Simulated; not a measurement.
# MgO, PBE with spin-orbit coupling: a self-consistent calculation at fixed positions

Program: an electronic-structure code (development build), plane waves with its own PAW datasets. The cell matches entry 9000501 of the Crystallography Open Database, at 0.994 times its volume per atom.

## Input

Lengths are in Å, energies in eV and positions fractional. Keys for the starting density, mixing and convergence are left out.

```yaml
crystal:
  lattice:
    - [0.0, 2.10209494, 2.10209494]
    - [2.10209494, 0.0, 2.10209494]
    - [2.10209494, 2.10209494, 0.0]
  atoms:
    - { symbol: Mg, position: [0.0, 0.0, 0.0] }
    - { symbol: O, position: [0.5, 0.5, 0.5] }
kpoints:
  mp_grid: { grid: [7, 7, 7], shift: [0.0, 0.0, 0.0] }
magnetization:
  noncollinear: true
  spin_orbit: true
scf:
  occupations: { method: fermi_dirac, width: 0.0937 }
hamiltonian:
  pseudopotentials: { kind: paw_fr }
  xc: pbe
basis:
  ecutwfc: 420
```

## Result

- Free energy: -2494.1695 eV per cell, -1247.0848 eV per atom (its zero depends on the PAW datasets)
- Energy extrapolated to zero smearing: -2494.1695 eV per cell
- Valence electrons: 16
- k-points at the start of the run: 20
- Spin: spinor wavefunctions, with every site's spin moment under 0.01 μB

Electrons near each atom are the smooth valence density's integral over a sphere (radii in Å: Mg 1.40, O 0.95). The spheres may overlap, only waves up to 11 Å⁻¹ are summed, and the values aren't ionic charges.

| Atom | Electrons |
|---|---|
| Mg 1 | 9.75 |
| O 2 | 5.80 |

Long-wave Fourier components of the smooth valence density, as its integral over the cell times exp(-iG·r), in electrons:

| h k l | d, Å | Re | Im |
|---|---|---|---|
| 0 0 1 | 2.427 | 2.58 | 0.00 |
| 0 1 0 | 2.427 | 2.58 | 0.00 |
| 1 0 0 | 2.427 | 2.58 | 0.00 |
| 1 1 1 | 2.427 | 2.58 | 0.00 |
| 0 1 1 | 2.102 | 9.23 | 0.00 |
| 1 0 1 | 2.102 | 9.23 | 0.00 |
| 1 1 0 | 2.102 | 9.23 | 0.00 |
| 0 1 -1 | 1.486 | 6.26 | 0.00 |
| 1 0 -1 | 1.486 | 6.26 | 0.00 |
| 1 1 2 | 1.486 | 6.26 | 0.00 |
| 1 2 1 | 1.486 | 6.26 | 0.00 |
| 1 -1 0 | 1.486 | 6.26 | 0.00 |
| 2 1 1 | 1.486 | 6.26 | 0.00 |
| 0 1 2 | 1.268 | 2.60 | 0.00 |

This state isn't known to be the ground state.
